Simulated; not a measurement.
# Ni2B2Nb2Br2O2Sc2, r2SCAN: a self-consistent calculation at fixed positions

Program: an electronic-structure code (development build), plane waves with its own PAW datasets. The cell is a stack of two films. It was generated, and needn't be a real material.

## Input

Lengths are in Å, energies in eV and positions fractional. Keys for the starting density, mixing and convergence are left out.

```yaml
crystal:
  lattice:
    - [3.460805, 0.012494, -0.009449]
    - [0.013538, 3.639787, -0.005338]
    - [-0.046762, -0.024384, 17.131683]
  atoms:
    - { symbol: Ni, position: [0.660031, 0.092647, 0.239219] }
    - { symbol: Ni, position: [0.045708, 0.655453, 0.307118] }
    - { symbol: B, position: [0.574948, 0.13504, 0.130588] }
    - { symbol: B, position: [0.068982, 0.1837, 0.080049] }
    - { symbol: Nb, position: [0.610591, 0.688323, 0.03234] }
    - { symbol: Nb, position: [0.10719, 0.61346, 0.174092] }
    - { symbol: Br, position: [0.241893, 0.095684, 0.479405] }
    - { symbol: Br, position: [0.713953, 0.644967, 0.883956] }
    - { symbol: O, position: [0.724547, 0.630202, 0.666966] }
    - { symbol: O, position: [0.200789, 0.122609, 0.700061] }
    - { symbol: Sc, position: [0.727021, 0.15203, 0.622912] }
    - { symbol: Sc, position: [0.237269, 0.621285, 0.7558] }
kpoints:
  mp_grid: { grid: [5, 5, 1], shift: [0.5, 0.5, 0.5] }
magnetization:
  spin_polarized: false
scf:
  occupations: { method: gaussian, width: 0.0283 }
  lower_state_search: "off"
hamiltonian:
  pseudopotentials: { kind: paw }
  xc: r2scan
basis:
  ecutwfc: 500
```

## Result

- Free energy: -32143.3669 eV per cell, -2678.6139 eV per atom (its zero depends on the PAW datasets)
- Energy extrapolated to zero smearing: -32143.3635 eV per cell
- Valence electrons: 116
- k-points at the start of the run: 13
- Spin: not polarised

Electrons near each atom are the smooth valence density's integral over a sphere (radii in Å: Ni 1.38, B 1.15, Nb 1.40, Br 1.40, O 0.95, Sc 1.40). The spheres may overlap, only waves up to 11 Å⁻¹ are summed, and the values aren't ionic charges.

| Atom | Electrons |
|---|---|
| Ni 1 | 17.86 |
| Ni 2 | 17.37 |
| B 3 | 3.09 |
| B 4 | 2.84 |
| Nb 5 | 11.24 |
| Nb 6 | 11.44 |
| Br 7 | 6.04 |
| Br 8 | 6.22 |
| O 9 | 5.81 |
| O 10 | 5.79 |
| Sc 11 | 9.95 |
| Sc 12 | 9.71 |

Long-wave Fourier components of the smooth valence density, as its integral over the cell times exp(-iG·r), in electrons:

| h k l | d, Å | Re | Im |
|---|---|---|---|
| 0 0 1 | 17.131 | 3.97 | -19.2 |
| 0 0 2 | 8.566 | -35.4 | -20.2 |
| 0 0 3 | 5.710 | 14.5 | 12.1 |
| 0 0 4 | 4.283 | 16.1 | 0.69 |
| 0 1 0 | 3.640 | -3.28 | 14.1 |
| 0 1 -1 | 3.562 | -12.7 | 13.9 |
| 0 1 1 | 3.558 | -3.10 | 6.90 |
| 1 0 0 | 3.461 | 5.93 | 8.34 |
| 0 0 5 | 3.426 | -9.51 | -17.2 |
| 1 0 -1 | 3.396 | -13.0 | 13.6 |
| 1 0 1 | 3.389 | -3.04 | -4.23 |
| 0 1 -2 | 3.353 | 13.0 | 3.62 |
| 0 1 2 | 3.346 | -9.80 | -11.3 |
| 1 0 -2 | 3.215 | -20.0 | -4.82 |

This state isn't known to be the ground state.
